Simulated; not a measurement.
# Ba2Zn2P2F2, BLYP: a self-consistent calculation at fixed positions

Program: an electronic-structure code (development build), plane waves with its own PAW datasets. The cell is a known structure type with other elements put in, at an estimated volume, with no exact symmetry. It was generated, and needn't be a real material.

## Input

Lengths are in Å, energies in eV and positions fractional. Keys for the starting density, mixing and convergence are left out.

```yaml
crystal:
  lattice:
    - [4.21649549, 0.04871126, -0.06876533]
    - [0.04871126, 4.26651855, 0.0053375]
    - [-0.1564704, 0.01214556, 9.58146724]
  atoms:
    - { symbol: Ba, position: [0.25909, 0.269094, 0.331754] }
    - { symbol: Ba, position: [0.785047, 0.736172, 0.674805] }
    - { symbol: Zn, position: [0.298941, 0.761385, 0.006575] }
    - { symbol: Zn, position: [0.776735, 0.209232, 0.002402] }
    - { symbol: P, position: [0.734658, 0.780599, 0.152985] }
    - { symbol: P, position: [0.256739, 0.311176, 0.850465] }
    - { symbol: F, position: [0.249793, 0.76958, 0.522317] }
    - { symbol: F, position: [0.757619, 0.221557, 0.499225] }
kpoints:
  mp_grid: { grid: [4, 4, 2], shift: [0.5, 0.0, 0.5] }
magnetization:
  spin_polarized: false
scf:
  occupations: { method: fermi_dirac }
  lower_state_search: "off"
hamiltonian:
  pseudopotentials: { kind: paw }
  xc: blyp
basis:
  ecutwfc: 420
```

## Result

- Free energy: -21744.2129 eV per cell, -2718.0266 eV per atom (its zero depends on the PAW datasets)
- Energy extrapolated to zero smearing: -21744.2123 eV per cell
- Valence electrons: 68
- k-points at the start of the run: 16
- Spin: not polarised

Electrons near each atom are the smooth valence density's integral over a sphere (radii in Å: Ba 1.40, Zn 1.40, P 1.39, F 0.96). The spheres may overlap, only waves up to 11 Å⁻¹ are summed, and the values aren't ionic charges.

| Atom | Electrons |
|---|---|
| Ba 1 | 7.35 |
| Ba 2 | 7.38 |
| Zn 3 | 11.35 |
| Zn 4 | 11.28 |
| P 5 | 4.57 |
| P 6 | 4.50 |
| F 7 | 6.71 |
| F 8 | 6.70 |

Long-wave Fourier components of the smooth valence density, as its integral over the cell times exp(-iG·r), in electrons:

| h k l | d, Å | Re | Im |
|---|---|---|---|
| 0 0 1 | 9.578 | 6.29 | 0.42 |
| 0 0 2 | 4.789 | 23.9 | -2.58 |
| 0 1 0 | 4.266 | 3.37 | 0.56 |
| 1 0 0 | 4.214 | -0.55 | 0.21 |
| 1 0 -1 | 3.905 | 1.22 | -1.04 |
| 0 1 1 | 3.901 | -3.59 | -0.70 |
| 0 1 -1 | 3.892 | 6.36 | 1.70 |
| 1 0 1 | 3.812 | -5.45 | 1.87 |
| 1 0 -2 | 3.216 | -9.52 | 0.78 |
| 0 0 3 | 3.192 | 9.95 | 0.46 |
| 0 1 2 | 3.190 | 17.3 | -1.90 |
| 0 1 -2 | 3.180 | -7.15 | 1.22 |
| 1 0 2 | 3.114 | 6.60 | -0.32 |
| 1 1 0 | 3.033 | 16.8 | -0.26 |

This state isn't known to be the ground state.
